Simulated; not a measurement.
# IrFCl, PBE: a self-consistent calculation at fixed positions

Program: an electronic-structure code (development build), plane waves with its own PAW datasets. The system is an isolated atom, molecule or cluster in a periodic box.

## Input

Lengths are in Å, energies in eV and positions fractional. Keys for the starting density, mixing and convergence are left out.

```yaml
crystal:
  lattice:
    - [12.10092, 0.0, 0.0]
    - [0.0, 12.10092, 0.0]
    - [0.0, 0.0, 12.10092]
  atoms:
    - { symbol: Ir, position: [0.5, 0.5, 0.5], spin: 1 }
    - { symbol: F, position: [0.5, 0.5, 0.660142419] }
    - { symbol: Cl, position: [0.5, 0.5, 0.299540676] }
kpoints:
  mp_grid: { grid: [1, 1, 1], shift: [0.0, 0.0, 0.0] }
magnetization:
  spin_polarized: true
scf:
  occupations: { method: gaussian, width: 0.1484 }
hamiltonian:
  pseudopotentials: { kind: paw }
  xc: pbe
basis:
  ecutwfc: 420
```

## Result

- Free energy: -13818.9266 eV per cell, -4606.3089 eV per atom (its zero depends on the PAW datasets)
- Energy extrapolated to zero smearing: -13818.9000 eV per cell
- Valence electrons: 31
- k-points at the start of the run: 1
- Spin: collinear
- Total spin moment of the cell: about 3.0 μB

Electrons near each atom are the smooth valence density's integral over a sphere (radii in Å: Ir 1.40, F 0.96, Cl 1.28). The spheres may overlap, only waves up to 11 Å⁻¹ are summed, and the values aren't ionic charges. The spin moments are the program's own, from other spheres that don't overlap.

| Atom | Electrons | Spin moment, μB |
|---|---|---|
| Ir 1 | 15.40 | 1.47 |
| F 2 | 6.62 | 0.21 |
| Cl 3 | 6.08 | 0.21 |

Long-wave Fourier components of the smooth valence density, as its integral over the cell times exp(-iG·r), in electrons:

| h k l | d, Å | Re | Im |
|---|---|---|---|
| 0 0 1 | 12.101 | -21.9 | -0.54 |
| 0 1 0 | 12.101 | -29.9 | 0.00 |
| 1 0 0 | 12.101 | -29.9 | 0.00 |
| 0 1 1 | 8.557 | 21.2 | 0.35 |
| 0 1 -1 | 8.557 | 21.2 | -0.35 |
| 1 0 1 | 8.557 | 21.2 | 0.35 |
| 1 0 -1 | 8.557 | 21.2 | -0.35 |
| 1 1 0 | 8.557 | 28.9 | 0.00 |
| 1 -1 0 | 8.557 | 28.9 | 0.00 |
| 1 1 1 | 6.987 | -20.5 | -0.17 |
| 1 1 -1 | 6.987 | -20.5 | 0.17 |
| 1 -1 1 | 6.987 | -20.5 | -0.17 |
| 1 -1 -1 | 6.987 | -20.5 | 0.17 |
| 0 0 2 | 6.051 | 6.73 | -2.45 |

This state isn't known to be the ground state.
